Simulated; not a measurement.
# SrSiHGa, a composed functional: a self-consistent calculation at fixed positions

Program: an electronic-structure code (development build), plane waves with its own PAW datasets. The cell is a crystal's, with a point defect. It was generated, and needn't be a real material.

## Input

Lengths are in Å, energies in eV and positions fractional. Keys for the starting density, mixing and convergence are left out.

```yaml
crystal:
  lattice:
    - [2.120526, 3.640727, 0.02269]
    - [-2.103475, 3.630882, -0.000149]
    - [0.02728, 0.015544, 5.030856]
  atoms:
    - { symbol: Sr, position: [0.979314, 0.000361, 0.012773] }
    - { symbol: Si, position: [0.670119, 0.663048, 0.557869] }
    - { symbol: H, position: [0.686164, 0.64434, 0.900699] }
    - { symbol: Ga, position: [0.355364, 0.314047, 0.443169] }
kpoints:
  mp_grid: { grid: [3, 3, 2], shift: [0, 0, 0] }
magnetization:
  spin_polarized: false
scf:
  occupations: { method: gaussian, width: 0.189 }
hamiltonian:
  pseudopotentials: { kind: paw }
  xc:
    exchange: pbe
    correlation: pbe
    exx: { coeff: 0.198, omega: 0.165 }
basis:
  ecutwfc: 420
```

## Result

The hybrid ran on the mesh above. Its free energy and density were then corrected to a 5×5×4 mesh, by adding the change that a PBE run showed between the two meshes.

- Free energy: -7983.0967 eV per cell, -1995.7742 eV per atom (its zero depends on the PAW datasets)
- Valence electrons: 28
- k-points at the start of the run: 10
- Spin: not polarised

Electrons near each atom are the smooth valence density's integral over a sphere (radii in Å: Sr 1.40, Si 1.40, H 0.66, Ga 1.40). The spheres may overlap, only waves up to 11 Å⁻¹ are summed, and the values aren't ionic charges.

| Atom | Electrons |
|---|---|
| Sr 1 | 8.05 |
| Si 2 | 3.34 |
| H 3 | 0.68 |
| Ga 4 | 12.19 |

Long-wave Fourier components of the smooth valence density, as the integral over the cell of the density times exp(-iG·r), in electrons:

| h k l | d, Å | Re | Im |
|---|---|---|---|
| 0 0 1 | 5.031 | -5.01 | -3.11 |
| 1 0 0 | 3.660 | -1.75 | -5.05 |
| 0 1 0 | 3.645 | 0.31 | -7.27 |
| 1 1 0 | 3.636 | -0.55 | 7.42 |
| 1 0 1 | 2.977 | 6.76 | 8.24 |
| 0 1 -1 | 2.960 | 11.6 | 6.94 |
| 1 1 1 | 2.955 | 12.3 | -5.67 |
| 0 1 1 | 2.943 | 4.33 | 7.84 |
| 1 0 -1 | 2.942 | 13.0 | 5.63 |
| 1 1 -1 | 2.938 | 5.19 | -7.30 |
| 0 0 2 | 2.515 | 10.3 | 4.94 |
| 1 -1 0 | 2.112 | 10.1 | -1.65 |
| 2 1 0 | 2.107 | 10.2 | -0.52 |
| 1 2 0 | 2.098 | 10.2 | 1.15 |

This state isn't known to be the ground state.
